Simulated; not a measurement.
# Lu2Co4, PBE: a self-consistent calculation at fixed positions

Program: an electronic-structure code (development build), plane waves with its own PAW datasets. The cell is a crystal's, with a point defect. It was generated, and needn't be a real material.

## Input

Lengths are in Å, energies in eV and positions fractional. Keys for the starting density, mixing and convergence are left out.

```yaml
crystal:
  lattice:
    - [0.082771, 3.524029, 3.403476]
    - [3.637937, -0.081681, 3.567928]
    - [3.552659, 3.603203, 0.003597]
  atoms:
    - { symbol: Lu, position: [0.000918, 0.000104, 0.005587] }
    - { symbol: Co, position: [0.248086, 0.256565, 0.247615] }
    - { symbol: Co, position: [0.600763, 0.628318, 0.62654] }
    - { symbol: Co, position: [0.122531, 0.631294, 0.620027] }
    - { symbol: Co, position: [0.621415, 0.61609, 0.135607] }
    - { symbol: Lu, position: [0.642488, 0.115826, 0.617407] }
kpoints:
  mp_grid: { grid: [5, 4, 5], shift: [0.0, 0.0, 0.5] }
magnetization:
  spin_polarized: false
scf:
  occupations: { method: fermi_dirac, width: 0.0494 }
hamiltonian:
  pseudopotentials: { kind: paw }
  xc: pbe
basis:
  ecutwfc: 420
```

## Result

- Free energy: -49967.8080 eV per cell, -8327.9680 eV per atom (its zero depends on the PAW datasets)
- Energy extrapolated to zero smearing: -49967.7389 eV per cell
- Valence electrons: 118
- k-points at the start of the run: 51
- Spin: not polarised

Electrons near each atom are the smooth valence density's integral over a sphere (radii in Å: Lu 1.40, Co 1.39). The spheres may overlap, only waves up to 11 Å⁻¹ are summed, and the values aren't ionic charges.

| Atom | Electrons |
|---|---|
| Lu 1 | 23.05 |
| Co 2 | 16.34 |
| Co 3 | 16.84 |
| Co 4 | 16.93 |
| Co 5 | 16.85 |
| Lu 6 | 23.56 |

Long-wave Fourier components of the smooth valence density, as the integral over the cell of the density times exp(-iG·r), in electrons:

| h k l | d, Å | Re | Im |
|---|---|---|---|
| 0 1 0 | 4.224 | 4.13 | 2.79 |
| 1 1 1 | 4.096 | -5.33 | -9.78 |
| 0 0 1 | 4.088 | -5.71 | 7.69 |
| 1 0 0 | 3.967 | -3.99 | 9.48 |
| 1 0 1 | 3.602 | 5.92 | -6.27 |
| 0 1 1 | 3.551 | 2.76 | 4.80 |
| 1 1 0 | 3.478 | 9.23 | 5.55 |
| 0 1 -1 | 2.561 | 23.0 | -2.59 |
| 1 2 1 | 2.546 | 22.9 | -2.81 |
| 1 1 2 | 2.530 | 30.7 | -0.71 |
| 1 -1 0 | 2.527 | 22.8 | 3.99 |
| 2 1 1 | 2.447 | 30.3 | -5.35 |
| 1 0 -1 | 2.428 | 29.5 | -0.96 |
| 1 -1 1 | 2.200 | 28.8 | -30.2 |

This state isn't known to be the ground state. Spin polarisation was switched off, and a magnetic state may lie much lower.
